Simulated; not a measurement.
# Ge4O4, LDA: a self-consistent calculation at fixed positions

Program: an electronic-structure code (development build), plane waves with its own PAW datasets. The cell is a known structure type with other elements put in, at an estimated volume. It was generated, and needn't be a real material.

## Input

Lengths are in Å, energies in eV and positions fractional. Keys for the starting density, mixing and convergence are left out.

```yaml
crystal:
  lattice:
    - [4.425999, 0.0, 0.0]
    - [0.0, 4.425999, 0.0]
    - [0.0, 0.0, 4.425999]
  atoms:
    - { symbol: Ge, position: [0.842, 0.842, 0.842] }
    - { symbol: Ge, position: [0.658, 0.158, 0.342] }
    - { symbol: Ge, position: [0.342, 0.658, 0.158] }
    - { symbol: Ge, position: [0.158, 0.342, 0.658] }
    - { symbol: O, position: [0.135, 0.135, 0.135] }
    - { symbol: O, position: [0.365, 0.865, 0.635] }
    - { symbol: O, position: [0.635, 0.365, 0.865] }
    - { symbol: O, position: [0.865, 0.635, 0.365] }
kpoints:
  mp_grid: { grid: [4, 4, 4], shift: [0.5, 0.5, 0.5] }
magnetization:
  spin_polarized: false
scf:
  occupations: { method: fermi_dirac }
  lower_state_search: "off"
hamiltonian:
  pseudopotentials: { kind: paw }
  xc: lda
basis:
  ecutwfc: 420
```

## Result

- Free energy: -19075.9266 eV per cell, -2384.4908 eV per atom (its zero depends on the PAW datasets)
- Energy extrapolated to zero smearing: -19075.8942 eV per cell
- Valence electrons: 80
- k-points at the start of the run: 4
- Spin: not polarised

Electrons near each atom are the smooth valence density's integral over a sphere (radii in Å: Ge 1.40, O 0.95). The spheres may overlap, only waves up to 11 Å⁻¹ are summed, and the values aren't ionic charges.

| Atom | Electrons |
|---|---|
| Ge 1 | 12.84 |
| Ge 2 | 12.84 |
| Ge 3 | 12.84 |
| Ge 4 | 12.84 |
| O 5 | 5.55 |
| O 6 | 5.55 |
| O 7 | 5.55 |
| O 8 | 5.55 |

Long-wave Fourier components of the smooth valence density, as the integral over the cell of the density times exp(-iG·r), in electrons:

| h k l | d, Å | Re | Im |
|---|---|---|---|
| 0 1 1 | 3.130 | 0.00 | 8.91 |
| 0 1 -1 | 3.130 | 0.00 | 8.91 |
| 1 0 1 | 3.130 | 0.00 | 8.91 |
| 1 0 -1 | 3.130 | 0.00 | -8.91 |
| 1 1 0 | 3.130 | 0.00 | 8.91 |
| 1 -1 0 | 3.130 | 0.00 | 8.91 |
| 1 1 1 | 2.555 | 10.2 | -13.8 |
| 1 1 -1 | 2.555 | 10.2 | 13.8 |
| 1 -1 1 | 2.555 | 10.2 | 13.8 |
| 1 -1 -1 | 2.555 | 10.2 | -13.8 |
| 0 0 2 | 2.213 | -14.4 | 0.00 |
| 0 2 0 | 2.213 | -14.4 | 0.00 |
| 2 0 0 | 2.213 | -14.4 | 0.00 |
| 0 1 2 | 1.979 | 0.00 | 6.83 |

This state isn't known to be the ground state.
